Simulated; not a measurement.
# SeBeO4, r2SCAN: a self-consistent calculation at fixed positions

Program: an electronic-structure code (development build), plane waves with its own PAW datasets. The cell is a known structure type with other elements put in, at an estimated volume, with no exact symmetry. It was generated, and needn't be a real material.

## Input

Lengths are in Å, energies in eV and positions fractional. Keys for the starting density, mixing and convergence are left out.

```yaml
crystal:
  lattice:
    - [0.00361223, 4.61618209, -0.00205392]
    - [4.61348551, 0.00361223, -0.00089047]
    - [2.30923284, 2.31147512, -3.54299351]
  atoms:
    - { symbol: Se, position: [0.972101, 0.006439, 0.014232] }
    - { symbol: Be, position: [0.750407, 0.267285, 0.521636] }
    - { symbol: O, position: [0.345681, 0.991236, 0.756919] }
    - { symbol: O, position: [0.006577, 0.112492, 0.289527] }
    - { symbol: O, position: [0.891203, 0.241601, 0.748349] }
    - { symbol: O, position: [0.738186, 0.634035, 0.261016] }
kpoints:
  mp_grid: { grid: [5, 5, 5], shift: [0.0, 0.0, 0.5] }
magnetization:
  spin_polarized: false
scf:
  occupations: { method: fermi_dirac }
  lower_state_search: "off"
hamiltonian:
  pseudopotentials: { kind: paw }
  xc: r2scan
basis:
  ecutwfc: 500
```

## Result

- Free energy: -7841.9599 eV per cell, -1306.9933 eV per atom (its zero depends on the PAW datasets)
- Energy extrapolated to zero smearing: -7841.9599 eV per cell
- Valence electrons: 42
- k-points at the start of the run: 63
- Spin: not polarised

Electrons near each atom are the smooth valence density's integral over a sphere (radii in Å: Se 1.40, Be 1.31, O 0.95). The spheres may overlap, only waves up to 11 Å⁻¹ are summed, and the values aren't ionic charges.

| Atom | Electrons |
|---|---|
| Se 1 | 19.87 |
| Be 2 | 4.94 |
| O 3 | 5.96 |
| O 4 | 5.84 |
| O 5 | 6.32 |
| O 6 | 6.10 |

Long-wave Fourier components of the smooth valence density, as its integral over the cell times exp(-iG·r), in electrons:

| h k l | d, Å | Re | Im |
|---|---|---|---|
| 1 0 1 | 3.869 | 16.2 | -3.80 |
| 0 1 1 | 3.866 | 16.9 | 4.84 |
| 1 0 0 | 3.866 | 17.5 | 6.66 |
| 0 1 0 | 3.865 | 17.7 | -5.51 |
| 0 0 1 | 3.542 | 9.37 | -0.76 |
| 1 1 1 | 3.266 | 10.7 | 2.16 |
| 1 -1 0 | 3.261 | 12.0 | 2.36 |
| 1 1 2 | 2.402 | 10.6 | 11.4 |
| 1 1 0 | 2.400 | 9.91 | -10.3 |
| 1 -1 1 | 2.399 | 8.00 | -9.94 |
| 1 -1 -1 | 2.398 | 7.94 | 12.7 |
| 2 0 1 | 2.308 | 0.24 | 1.96 |
| 0 2 1 | 2.307 | 1.90 | -0.59 |
| 1 0 2 | 2.103 | 4.62 | -1.25 |

This state isn't known to be the ground state.
